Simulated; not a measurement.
# CsHgF3, r2SCAN: a self-consistent calculation at fixed positions

Program: an electronic-structure code (development build), plane waves with its own PAW datasets. The cell is strained, with displaced atoms. It was generated, and needn't be a real material.

## Input

Lengths are in Å, energies in eV and positions fractional. Keys for the starting density, mixing and convergence are left out.

```yaml
crystal:
  lattice:
    - [4.707038, -0.022646, 0.014548]
    - [-0.022646, 4.658489, -0.043297]
    - [0.014548, -0.043297, 4.655489]
  atoms:
    - { symbol: Cs, position: [0.008686, 0.001143, 0.994538] }
    - { symbol: Hg, position: [0.494654, 0.512427, 0.49805] }
    - { symbol: F, position: [0.989959, 0.497215, 0.493944] }
    - { symbol: F, position: [0.504906, 0.002676, 0.51393] }
    - { symbol: F, position: [0.495864, 0.502122, 0.008421] }
kpoints:
  mp_grid: { grid: [4, 4, 4], shift: [0.0, 0.5, 0.0] }
magnetization:
  spin_polarized: false
scf:
  occupations: { method: fermi_dirac, width: 0.0445 }
  lower_state_search: "off"
hamiltonian:
  pseudopotentials: { kind: paw }
  xc: r2scan
basis:
  ecutwfc: 500
```

## Result

- Free energy: -21945.2493 eV per cell, -4389.0499 eV per atom (its zero depends on the PAW datasets)
- Energy extrapolated to zero smearing: -21945.2493 eV per cell
- Valence electrons: 50
- k-points at the start of the run: 32
- Spin: not polarised

Electrons near each atom are the smooth valence density's integral over a sphere (radii in Å: Cs 1.40, Hg 1.40, F 0.96). The spheres may overlap, only waves up to 11 Å⁻¹ are summed, and the values aren't ionic charges.

| Atom | Electrons |
|---|---|
| Cs 1 | 6.68 |
| Hg 2 | 18.30 |
| F 3 | 6.67 |
| F 4 | 6.68 |
| F 5 | 6.68 |

Long-wave Fourier components of the smooth valence density, as the integral over the cell of the density times exp(-iG·r), in electrons:

| h k l | d, Å | Re | Im |
|---|---|---|---|
| 1 0 0 | 4.707 | -17.0 | -0.40 |
| 0 1 0 | 4.658 | -16.9 | 1.07 |
| 0 0 1 | 4.655 | -17.0 | -0.03 |
| 1 -1 0 | 3.327 | 11.1 | 1.38 |
| 0 1 -1 | 3.323 | 11.2 | -2.12 |
| 1 0 1 | 3.320 | 11.2 | -0.58 |
| 1 0 -1 | 3.300 | 11.1 | -0.30 |
| 1 1 0 | 3.295 | 11.1 | -0.93 |
| 0 1 1 | 3.262 | 11.0 | 0.53 |
| 1 -1 1 | 2.729 | 6.59 | -1.63 |
| 1 1 -1 | 2.701 | 6.47 | 1.19 |
| 1 -1 -1 | 2.684 | 6.46 | -0.43 |
| 1 1 1 | 2.678 | 6.35 | 0.01 |
| 2 0 0 | 2.353 | 25.3 | 1.06 |

This state isn't known to be the ground state.
